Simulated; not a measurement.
# Ho2B4C4, a composed functional: a self-consistent calculation at fixed positions

Program: an electronic-structure code (development build), plane waves with its own PAW datasets. The cell is a slab in vacuum. It was generated, and needn't be a real material.

## Input

Lengths are in Å, energies in eV and positions fractional. Keys for the starting density, mixing and convergence are left out.

```yaml
crystal:
  lattice:
    - [3.595532, 0.0, 0.0]
    - [-0.125907, -5.344785, 0.0]
    - [0.0, 0.0, 16.833451]
  atoms:
    - { symbol: Ho, position: [0.025331, 0.993326, 0.178724] }
    - { symbol: Ho, position: [0.999017, 0.49835, 0.019942] }
    - { symbol: B, position: [0.517453, 0.855119, 0.292476] }
    - { symbol: B, position: [0.526701, 0.348582, 0.221767] }
    - { symbol: B, position: [0.509505, 0.135536, 0.064348] }
    - { symbol: B, position: [0.52133, 0.626711, 0.134834] }
    - { symbol: C, position: [0.525731, 0.644137, 0.227738] }
    - { symbol: C, position: [0.530976, 0.151261, 0.284369] }
    - { symbol: C, position: [0.507277, 0.335744, 0.128174] }
    - { symbol: C, position: [0.511265, 0.836261, 0.072259] }
kpoints:
  mp_grid: { grid: [5, 4, 1], shift: [0.0, 0.5, 0.0] }
magnetization:
  spin_polarized: false
scf:
  occupations: { method: fermi_dirac }
  lower_state_search: "off"
hamiltonian:
  pseudopotentials: { kind: paw }
  xc: { exchange: pbe, correlation: lda }
basis:
  ecutwfc: 420
```

## Result

- Free energy: -24451.8144 eV per cell, -2445.1814 eV per atom (its zero depends on the PAW datasets)
- Energy extrapolated to zero smearing: -24451.2143 eV per cell
- Valence electrons: 70
- k-points at the start of the run: 10
- Spin: not polarised

Electrons near each atom are the smooth valence density's integral over a sphere (radii in Å: Ho 1.40, B 1.15, C 1.06). The spheres may overlap, only waves up to 11 Å⁻¹ are summed, and the values aren't ionic charges.

| Atom | Electrons |
|---|---|
| Ho 1 | 19.05 |
| Ho 2 | 18.97 |
| B 3 | 3.08 |
| B 4 | 3.82 |
| B 5 | 3.35 |
| B 6 | 3.90 |
| C 7 | 4.23 |
| C 8 | 3.94 |
| C 9 | 4.39 |
| C 10 | 4.02 |

Long-wave Fourier components of the smooth valence density, as its integral over the cell times exp(-iG·r), in electrons:

| h k l | d, Å | Re | Im |
|---|---|---|---|
| 0 0 1 | 16.834 | 39.6 | -42.6 |
| 0 0 2 | 8.417 | -1.41 | -30.6 |
| 0 0 3 | 5.611 | -2.48 | -2.43 |
| 0 1 0 | 5.345 | 0.03 | 0.18 |
| 0 1 1 | 5.094 | -10.1 | -11.9 |
| 0 1 -1 | 5.094 | -10.4 | 12.8 |
| 0 1 2 | 4.512 | -23.4 | -5.64 |
| 0 1 -2 | 4.512 | -25.0 | 5.71 |
| 0 0 4 | 4.208 | 12.2 | 2.47 |
| 0 1 3 | 3.870 | -23.8 | 7.40 |
| 0 1 -3 | 3.870 | -24.0 | -8.79 |
| 1 0 0 | 3.595 | 11.9 | -0.16 |
| 1 0 1 | 3.515 | 13.9 | -1.96 |
| 1 0 -1 | 3.515 | 14.6 | 1.05 |

This state isn't known to be the ground state.
